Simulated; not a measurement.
# PHg3Cl3, B3LYP: a self-consistent calculation at fixed positions

Program: an electronic-structure code (development build), plane waves with its own PAW datasets. The cell is a known structure type with other elements put in, at an estimated volume. It was generated, and needn't be a real material.

## Input

Lengths are in Å, energies in eV and positions fractional. Keys for the starting density, mixing and convergence are left out.

```yaml
crystal:
  lattice:
    - [5.570201, 0.0, 0.0]
    - [0.0, 5.570201, 0.0]
    - [0.0, 0.0, 5.570201]
  atoms:
    - { symbol: P, position: [0.0, 0.0, 0.0] }
    - { symbol: Hg, position: [0.5, 0.0, 0.0] }
    - { symbol: Hg, position: [0.0, 0.5, 0.0] }
    - { symbol: Hg, position: [0.0, 0.0, 0.5] }
    - { symbol: Cl, position: [0.0, 0.5, 0.5] }
    - { symbol: Cl, position: [0.5, 0.0, 0.5] }
    - { symbol: Cl, position: [0.5, 0.5, 0.0] }
kpoints:
  mp_grid: { grid: [2, 2, 2], shift: [0, 0, 0] }
magnetization:
  spin_polarized: false
scf:
  occupations: { method: fermi_dirac }
hamiltonian:
  pseudopotentials: { kind: paw }
  xc: b3lyp
basis:
  ecutwfc: 420
```

## Result

The hybrid ran on the mesh above. Its free energy and density were then corrected to a 3×3×3 mesh, by adding the change that a BLYP run showed between the two meshes.

- Free energy: -45501.0381 eV per cell, -6500.1483 eV per atom (its zero depends on the PAW datasets)
- Valence electrons: 86
- k-points at the start of the run: 4
- Spin: not polarised

Electrons near each atom are the smooth valence density's integral over a sphere (radii in Å: P 1.39, Hg 1.40, Cl 1.28). The spheres may overlap, only waves up to 11 Å⁻¹ are summed, and the values aren't ionic charges.

| Atom | Electrons |
|---|---|
| P 1 | 4.26 |
| Hg 2 | 18.43 |
| Hg 3 | 18.43 |
| Hg 4 | 18.43 |
| Cl 5 | 6.19 |
| Cl 6 | 6.19 |
| Cl 7 | 6.19 |

Long-wave Fourier components of the smooth valence density, as its integral over the cell times exp(-iG·r), in electrons:

| h k l | d, Å | Re | Im |
|---|---|---|---|
| 0 0 1 | 5.570 | 14.9 | 0.00 |
| 0 1 0 | 5.570 | 14.9 | 0.00 |
| 1 0 0 | 5.570 | 14.9 | 0.00 |
| 0 1 1 | 3.939 | -16.8 | 0.00 |
| 0 1 -1 | 3.939 | -16.8 | 0.00 |
| 1 0 1 | 3.939 | -16.8 | 0.00 |
| 1 0 -1 | 3.939 | -16.8 | 0.00 |
| 1 1 0 | 3.939 | -16.8 | 0.00 |
| 1 -1 0 | 3.939 | -16.8 | 0.00 |
| 1 1 1 | 3.216 | -26.0 | 0.00 |
| 1 1 -1 | 3.216 | -26.0 | 0.00 |
| 1 -1 1 | 3.216 | -26.0 | 0.00 |
| 1 -1 -1 | 3.216 | -26.0 | 0.00 |
| 0 0 2 | 2.785 | 46.0 | 0.00 |

This state isn't known to be the ground state.
